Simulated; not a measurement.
# NiF2, a composed functional: a self-consistent calculation at fixed positions

Program: an electronic-structure code (development build), plane waves with its own PAW datasets. The cell is a known structure type with other elements put in, at an estimated volume. It was generated, and needn't be a real material.

## Input

Lengths are in Å, energies in eV and positions fractional. Keys for the starting density, mixing and convergence are left out.

```yaml
crystal:
  lattice:
    - [1.40603666, 2.4353238, 0.0]
    - [-1.40603666, 2.4353238, 0.0]
    - [-1.40603666, 0.81177194, 4.61008718]
  atoms:
    - { symbol: Ni, position: [0.0, 0.0, 0.0] }
    - { symbol: F, position: [0.25, 0.5, 0.75] }
    - { symbol: F, position: [0.75, 0.5, 0.25] }
kpoints:
  mp_grid: { grid: [7, 8, 4], shift: [0.5, 0.5, 0.0] }
magnetization:
  spin_polarized: false
scf:
  occupations: { method: fermi_dirac }
  lower_state_search: "off"
hamiltonian:
  pseudopotentials: { kind: paw }
  xc:
    exchange: { pbe: { weight: 1.0, kappa: 0.822, mu: 0.2008 } }
    correlation: lda
basis:
  ecutwfc: 420
```

## Result

- Free energy: -7492.9983 eV per cell, -2497.6661 eV per atom (its zero depends on the PAW datasets)
- Energy extrapolated to zero smearing: -7492.8758 eV per cell
- Valence electrons: 32
- k-points at the start of the run: 112
- Spin: not polarised

Electrons near each atom are the smooth valence density's integral over a sphere (radii in Å: Ni 1.38, F 0.96). The spheres may overlap, only waves up to 11 Å⁻¹ are summed, and the values aren't ionic charges.

| Atom | Electrons |
|---|---|
| Ni 1 | 17.89 |
| F 2 | 6.73 |
| F 3 | 6.73 |

Long-wave Fourier components of the smooth valence density, as its integral over the cell times exp(-iG·r), in electrons:

| h k l | d, Å | Re | Im |
|---|---|---|---|
| 0 0 1 | 4.610 | 15.5 | 0.00 |
| 1 0 0 | 2.398 | 12.0 | 0.00 |
| 1 1 0 | 2.398 | 12.0 | 0.00 |
| 0 1 1 | 2.398 | 12.0 | 0.00 |
| 0 0 2 | 2.305 | 2.65 | 0.00 |
| 1 1 1 | 2.297 | 2.56 | 0.00 |
| 1 0 -1 | 2.297 | 2.56 | 0.00 |
| 0 1 0 | 2.297 | 2.56 | 0.00 |
| 1 0 1 | 1.991 | 18.4 | 0.00 |
| 0 1 2 | 1.991 | 18.4 | 0.00 |
| 1 1 -1 | 1.991 | 18.4 | 0.00 |
| 1 1 2 | 1.828 | 9.76 | 0.00 |
| 0 1 -1 | 1.828 | 9.76 | 0.00 |
| 1 0 -2 | 1.828 | 9.76 | 0.00 |

This state isn't known to be the ground state.
